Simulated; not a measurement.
# YNaSe2, a composed functional: a self-consistent calculation at fixed positions

Program: an electronic-structure code (development build), plane waves with its own PAW datasets. The cell is a known structure type with other elements put in, at an estimated volume. It was generated, and needn't be a real material.

## Input

Lengths are in Å, energies in eV and positions fractional. Keys for the starting density, mixing and convergence are left out.

```yaml
crystal:
  lattice:
    - [3.98811, 0.0, 0.0]
    - [-1.994055, 3.453806, 0.0]
    - [0.0, -2.302534, 7.233923]
  atoms:
    - { symbol: "Y", position: [0.5, 0.0, 0.5] }
    - { symbol: Na, position: [0.0, 0.0, 0.0] }
    - { symbol: Se, position: [0.23444, 0.46888, 0.70332] }
    - { symbol: Se, position: [0.76556, 0.53112, 0.29668] }
kpoints:
  mp_grid: { grid: [5, 6, 3], shift: [0.0, 0.0, 0.0] }
magnetization:
  spin_polarized: false
scf:
  occupations: { method: gaussian, width: 0.1191 }
  lower_state_search: "off"
hamiltonian:
  pseudopotentials: { kind: paw }
  xc: { exchange: rpbe, correlation: lda }
basis:
  ecutwfc: 420
```

## Result

- Free energy: -16433.3115 eV per cell, -4108.3279 eV per atom (its zero depends on the PAW datasets)
- Energy extrapolated to zero smearing: -16433.3115 eV per cell
- Valence electrons: 52
- k-points at the start of the run: 46
- Spin: not polarised

Electrons near each atom are the smooth valence density's integral over a sphere (radii in Å: Y 1.40, Na 1.40, Se 1.40). The spheres may overlap, only waves up to 11 Å⁻¹ are summed, and the values aren't ionic charges.

| Atom | Electrons |
|---|---|
| Y 1 | 9.00 |
| Na 2 | 8.19 |
| Se 3 | 15.30 |
| Se 4 | 15.30 |

Long-wave Fourier components of the smooth valence density, as its integral over the cell times exp(-iG·r), in electrons:

| h k l | d, Å | Re | Im |
|---|---|---|---|
| 0 0 1 | 7.234 | -9.68 | 0.00 |
| 0 0 2 | 3.617 | -7.03 | 0.00 |
| 0 1 -1 | 3.411 | 3.29 | 0.00 |
| 1 0 0 | 3.411 | 3.29 | 0.00 |
| 1 -1 0 | 3.411 | 3.29 | 0.00 |
| 0 1 0 | 3.291 | -10.2 | 0.00 |
| 1 0 -1 | 3.291 | -10.2 | 0.00 |
| 1 -1 1 | 3.291 | -10.2 | 0.00 |
| 0 1 -2 | 2.913 | 31.6 | 0.00 |
| 1 0 1 | 2.913 | 31.6 | 0.00 |
| 1 -1 -1 | 2.913 | 31.6 | 0.00 |
| 0 1 1 | 2.703 | 11.3 | 0.00 |
| 1 0 -2 | 2.703 | 11.3 | 0.00 |
| 1 -1 2 | 2.703 | 11.3 | 0.00 |

This state isn't known to be the ground state.
